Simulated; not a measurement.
# Lu2Cl2O4H4, a composed functional: a self-consistent calculation at fixed positions

Program: an electronic-structure code (development build), plane waves with its own PAW datasets. The cell is strained, with displaced atoms. It was generated, and needn't be a real material.

## Input

Lengths are in Å, energies in eV and positions fractional. Keys for the starting density, mixing and convergence are left out.

```yaml
crystal:
  lattice:
    - [6.039638, 0.132122, 0.146878]
    - [0.075063, 3.454515, -0.043279]
    - [-1.496646, -0.114014, 6.33362]
  atoms:
    - { symbol: Lu, position: [0.278561, 0.239816, 0.104273] }
    - { symbol: Lu, position: [0.695982, 0.752633, 0.902704] }
    - { symbol: Cl, position: [0.23034, 0.759148, 0.412076] }
    - { symbol: Cl, position: [0.76674, 0.241528, 0.582841] }
    - { symbol: O, position: [0.105871, 0.754729, 0.909171] }
    - { symbol: O, position: [0.891462, 0.251871, 0.108186] }
    - { symbol: H, position: [0.12692, 0.746061, 0.759642] }
    - { symbol: H, position: [0.864216, 0.239782, 0.234226] }
    - { symbol: O, position: [0.532812, 0.753355, 0.163553] }
    - { symbol: O, position: [0.468792, 0.26491, 0.840951] }
    - { symbol: H, position: [0.636735, 0.764091, 0.295141] }
    - { symbol: H, position: [0.360033, 0.295893, 0.702713] }
kpoints:
  mp_grid: { grid: [3, 5, 3], shift: [0.5, 0.5, 0.0] }
magnetization:
  spin_polarized: false
scf:
  occupations: { method: gaussian, width: 0.1048 }
  lower_state_search: "off"
hamiltonian:
  pseudopotentials: { kind: paw }
  xc: { exchange: rpbe, correlation: none }
basis:
  ecutwfc: 420
```

## Result

- Free energy: -33707.6686 eV per cell, -2808.9724 eV per atom (its zero depends on the PAW datasets)
- Energy extrapolated to zero smearing: -33707.6686 eV per cell
- Valence electrons: 92
- k-points at the start of the run: 23
- Spin: not polarised

Electrons near each atom are the smooth valence density's integral over a sphere (radii in Å: Lu 1.40, Cl 1.28, O 0.95, H 0.66). The spheres may overlap, only waves up to 11 Å⁻¹ are summed, and the values aren't ionic charges.

| Atom | Electrons |
|---|---|
| Lu 1 | 23.02 |
| Lu 2 | 23.05 |
| Cl 3 | 6.33 |
| Cl 4 | 6.31 |
| O 5 | 5.89 |
| O 6 | 6.02 |
| H 7 | 0.97 |
| H 8 | 1.36 |
| O 9 | 6.01 |
| O 10 | 5.96 |
| H 11 | 1.10 |
| H 12 | 0.96 |

Long-wave Fourier components of the smooth valence density, as its integral over the cell times exp(-iG·r), in electrons:

| h k l | d, Å | Re | Im |
|---|---|---|---|
| 0 0 1 | 6.367 | 40.6 | -1.57 |
| 1 0 0 | 5.909 | -12.0 | -0.70 |
| 1 0 -1 | 4.857 | 13.4 | 1.62 |
| 1 0 1 | 3.946 | -27.4 | -2.26 |
| 0 1 0 | 3.451 | 1.59 | 0.05 |
| 0 0 2 | 3.183 | 11.2 | -0.66 |
| 1 0 -2 | 3.079 | 22.4 | 3.47 |
| 0 1 -1 | 3.068 | 15.1 | 1.78 |
| 1 1 0 | 3.029 | -22.0 | -3.28 |
| 0 1 1 | 3.001 | -13.6 | -0.38 |
| 2 0 0 | 2.954 | -25.9 | -4.87 |
| 1 -1 0 | 2.933 | 22.2 | 1.90 |
| 2 0 -1 | 2.918 | -22.8 | -6.28 |
| 1 1 -1 | 2.883 | -19.6 | -3.89 |

This state isn't known to be the ground state.
